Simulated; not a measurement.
# B2Co2Lu, PBE: a self-consistent calculation at fixed positions

Program: an electronic-structure code (development build), plane waves with its own PAW datasets. The cell is a known structure type with other elements put in, then strained and with its atoms displaced. It was generated, and needn't be a real material.

## Input

Lengths are in Å, energies in eV and positions fractional. Keys for the starting density, mixing and convergence are left out.

```yaml
crystal:
  lattice:
    - [0.030404, 3.533862, 0.042701]
    - [3.679669, 0.030404, -0.047955]
    - [1.917891, 1.726165, -4.685659]
  atoms:
    - { symbol: B, position: [0.413701, 0.393377, 0.24536] }
    - { symbol: B, position: [0.583484, 0.59438, 0.779641] }
    - { symbol: Co, position: [0.758346, 0.280763, 0.484302] }
    - { symbol: Co, position: [0.255334, 0.726381, 0.497246] }
    - { symbol: Lu, position: [0.008068, 0.987662, 0.020835] }
kpoints:
  mp_grid: { grid: [5, 5, 4], shift: [0.5, 0.5, 0.0] }
magnetization:
  spin_polarized: false
scf:
  occupations: { method: fermi_dirac }
  lower_state_search: "off"
hamiltonian:
  pseudopotentials: { kind: paw }
  xc: pbe
basis:
  ecutwfc: 420
```

## Result

- Free energy: -25298.4080 eV per cell, -5059.6816 eV per atom (its zero depends on the PAW datasets)
- Energy extrapolated to zero smearing: -25298.3548 eV per cell
- Valence electrons: 65
- k-points at the start of the run: 51
- Spin: not polarised

Electrons near each atom are the smooth valence density's integral over a sphere (radii in Å: B 1.15, Co 1.39, Lu 1.40). The spheres may overlap, only waves up to 11 Å⁻¹ are summed, and the values aren't ionic charges.

| Atom | Electrons |
|---|---|
| B 1 | 2.89 |
| B 2 | 2.68 |
| Co 3 | 17.12 |
| Co 4 | 17.08 |
| Lu 5 | 22.96 |

Long-wave Fourier components of the smooth valence density, as its integral over the cell times exp(-iG·r), in electrons:

| h k l | d, Å | Re | Im |
|---|---|---|---|
| 0 0 1 | 4.681 | -8.50 | -4.52 |
| 0 1 1 | 3.455 | 19.8 | -0.77 |
| 0 1 0 | 3.393 | 11.1 | 1.42 |
| 1 0 0 | 3.332 | 15.7 | -0.97 |
| 1 0 1 | 3.279 | 16.8 | -3.12 |
| 1 1 1 | 2.570 | -5.43 | -1.52 |
| 1 -1 0 | 2.526 | -5.33 | -1.57 |
| 0 1 2 | 2.412 | 13.8 | -3.04 |
| 1 0 -1 | 2.368 | 14.1 | 1.32 |
| 0 1 -1 | 2.349 | 19.6 | 2.70 |
| 0 0 2 | 2.340 | 33.7 | -0.96 |
| 1 0 2 | 2.311 | 13.2 | -4.67 |
| 1 -1 -1 | 2.257 | 35.1 | -1.57 |
| 1 1 2 | 2.254 | 34.2 | -2.17 |

This state isn't known to be the ground state.
